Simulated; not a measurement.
# Mg4F4H4Cl4, a composed functional: a self-consistent calculation at fixed positions

Program: an electronic-structure code (development build), plane waves with its own PAW datasets. The cell is a known structure type with other elements put in, at an estimated volume. It was generated, and needn't be a real material.

## Input

Lengths are in Å, energies in eV and positions fractional. Keys for the starting density, mixing and convergence are left out.

```yaml
crystal:
  lattice:
    - [11.406596, 0.0, 0.0]
    - [0.0, 3.459509, 0.0]
    - [0.0, 0.0, 5.265328]
  atoms:
    - { symbol: Mg, position: [0.1322, 0.75, 0.5109] }
    - { symbol: Mg, position: [0.3678, 0.25, 0.0109] }
    - { symbol: Mg, position: [0.6322, 0.75, 0.9891] }
    - { symbol: Mg, position: [0.8678, 0.25, 0.4891] }
    - { symbol: F, position: [0.4517, 0.75, 0.7816] }
    - { symbol: F, position: [0.0483, 0.25, 0.2816] }
    - { symbol: F, position: [0.9517, 0.75, 0.7184] }
    - { symbol: F, position: [0.5483, 0.25, 0.2184] }
    - { symbol: H, position: [0.9247, 0.75, 0.916] }
    - { symbol: H, position: [0.5753, 0.25, 0.416] }
    - { symbol: H, position: [0.4247, 0.75, 0.584] }
    - { symbol: H, position: [0.0753, 0.25, 0.084] }
    - { symbol: Cl, position: [0.2047, 0.25, 0.7473] }
    - { symbol: Cl, position: [0.2953, 0.75, 0.2473] }
    - { symbol: Cl, position: [0.7047, 0.25, 0.7527] }
    - { symbol: Cl, position: [0.7953, 0.75, 0.2527] }
kpoints:
  mp_grid: { grid: [2, 5, 4], shift: [0.0, 0.0, 0.0] }
magnetization:
  spin_polarized: false
scf:
  occupations: { method: fermi_dirac }
  lower_state_search: "off"
hamiltonian:
  pseudopotentials: { kind: paw }
  xc: { exchange: slater, correlation: pbe }
basis:
  ecutwfc: 420
```

## Result

- Free energy: -14865.3311 eV per cell, -929.0832 eV per atom (its zero depends on the PAW datasets)
- Energy extrapolated to zero smearing: -14865.2857 eV per cell
- Valence electrons: 100
- k-points at the start of the run: 18
- Spin: not polarised

Electrons near each atom are the smooth valence density's integral over a sphere (radii in Å: Mg 1.40, F 0.96, H 0.66, Cl 1.28). The spheres may overlap, only waves up to 11 Å⁻¹ are summed, and the values aren't ionic charges.

| Atom | Electrons |
|---|---|
| Mg 1 | 9.33 |
| Mg 2 | 9.33 |
| Mg 3 | 9.33 |
| Mg 4 | 9.33 |
| F 5 | 6.72 |
| F 6 | 6.72 |
| F 7 | 6.72 |
| F 8 | 6.72 |
| H 9 | 0.73 |
| H 10 | 0.73 |
| H 11 | 0.73 |
| H 12 | 0.73 |
| Cl 13 | 6.33 |
| Cl 14 | 6.33 |
| Cl 15 | 6.33 |
| Cl 16 | 6.33 |

Long-wave Fourier components of the smooth valence density, as its integral over the cell times exp(-iG·r), in electrons:

| h k l | d, Å | Re | Im |
|---|---|---|---|
| 2 0 0 | 5.703 | 0.93 | 0.00 |
| 1 0 1 | 4.781 | -24.9 | 0.00 |
| 1 0 -1 | 4.781 | -24.9 | 0.00 |
| 2 0 1 | 3.869 | -2.36 | 0.00 |
| 2 0 -1 | 3.869 | 2.36 | 0.00 |
| 3 0 1 | 3.083 | 20.6 | 0.00 |
| 3 0 -1 | 3.083 | 20.6 | 0.00 |
| 2 1 0 | 2.958 | 6.94 | 0.00 |
| 2 -1 0 | 2.958 | -6.94 | 0.00 |
| 0 1 1 | 2.891 | -10.2 | 0.00 |
| 0 1 -1 | 2.891 | 10.2 | 0.00 |
| 4 0 0 | 2.852 | -14.9 | 0.00 |
| 1 1 1 | 2.803 | -19.4 | 0.00 |
| 1 1 -1 | 2.803 | -19.4 | 0.00 |

This state isn't known to be the ground state.
